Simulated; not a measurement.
# Li2CaCl8Hf, PBE: a self-consistent calculation at fixed positions

Program: an electronic-structure code (development build), plane waves with its own PAW datasets. The cell is a known structure type with other elements put in, then strained and with its atoms displaced. It was generated, and needn't be a real material.

## Input

Lengths are in Å, energies in eV and positions fractional. Keys for the starting density, mixing and convergence are left out.

```yaml
crystal:
  lattice:
    - [0.030222, 6.270833, 0.115069]
    - [6.396546, 0.030222, 0.01992]
    - [3.192855, 3.031941, -6.111604]
  atoms:
    - { symbol: Li, position: [0.47533, 0.484743, 0.014217] }
    - { symbol: Ca, position: [0.98386, 0.993591, 0.02393] }
    - { symbol: Cl, position: [0.517107, 0.711655, 0.182081] }
    - { symbol: Cl, position: [0.292447, 0.728197, 0.852938] }
    - { symbol: Cl, position: [0.235072, 0.108253, 0.196278] }
    - { symbol: Cl, position: [0.89748, 0.41781, 0.819521] }
    - { symbol: Cl, position: [0.000854, 0.618182, 0.351585] }
    - { symbol: Cl, position: [0.388205, 0.362385, 0.63247] }
    - { symbol: Cl, position: [0.611261, 0.038935, 0.358765] }
    - { symbol: Cl, position: [0.955687, 0.972705, 0.643883] }
    - { symbol: Hf, position: [0.278769, 0.714803, 0.490462] }
    - { symbol: Li, position: [0.746294, 0.243347, 0.487885] }
kpoints:
  mp_grid: { grid: [3, 3, 3], shift: [0.0, 0.0, 0.5] }
magnetization:
  spin_polarized: false
scf:
  occupations: { method: fermi_dirac }
  lower_state_search: "off"
hamiltonian:
  pseudopotentials: { kind: paw }
  xc: pbe
basis:
  ecutwfc: 420
```

## Result

- Free energy: -26604.3163 eV per cell, -2217.0264 eV per atom (its zero depends on the PAW datasets)
- Energy extrapolated to zero smearing: -26604.3163 eV per cell
- Valence electrons: 98
- k-points at the start of the run: 14
- Spin: not polarised

Electrons near each atom are the smooth valence density's integral over a sphere (radii in Å: Li 1.40, Ca 1.40, Cl 1.28, Hf 1.40). The spheres may overlap, only waves up to 11 Å⁻¹ are summed, and the values aren't ionic charges.

| Atom | Electrons |
|---|---|
| Li 1 | 2.94 |
| Ca 2 | 8.45 |
| Cl 3 | 6.44 |
| Cl 4 | 6.28 |
| Cl 5 | 6.32 |
| Cl 6 | 6.29 |
| Cl 7 | 6.32 |
| Cl 8 | 6.39 |
| Cl 9 | 6.32 |
| Cl 10 | 6.26 |
| Hf 11 | 24.10 |
| Li 12 | 2.88 |

Long-wave Fourier components of the smooth valence density, as its integral over the cell times exp(-iG·r), in electrons:

| h k l | d, Å | Re | Im |
|---|---|---|---|
| 0 0 1 | 6.176 | -19.2 | -4.15 |
| 0 1 0 | 5.694 | 1.44 | 23.7 |
| 1 0 0 | 5.676 | 2.03 | -25.1 |
| 0 1 1 | 5.666 | 11.9 | -23.3 |
| 1 0 1 | 5.506 | 6.89 | 22.5 |
| 1 1 1 | 4.498 | -14.2 | -4.27 |
| 1 -1 0 | 4.456 | -14.8 | 9.93 |
| 1 1 0 | 3.691 | 28.6 | 2.57 |
| 1 -1 -1 | 3.652 | 24.4 | -5.83 |
| 1 1 2 | 3.583 | 29.0 | 3.13 |
| 1 -1 1 | 3.576 | 23.5 | -3.94 |
| 1 0 -1 | 3.502 | 6.44 | 8.49 |
| 0 1 -1 | 3.472 | 1.52 | -7.22 |
| 0 1 2 | 3.452 | -7.22 | 8.24 |

This state isn't known to be the ground state.
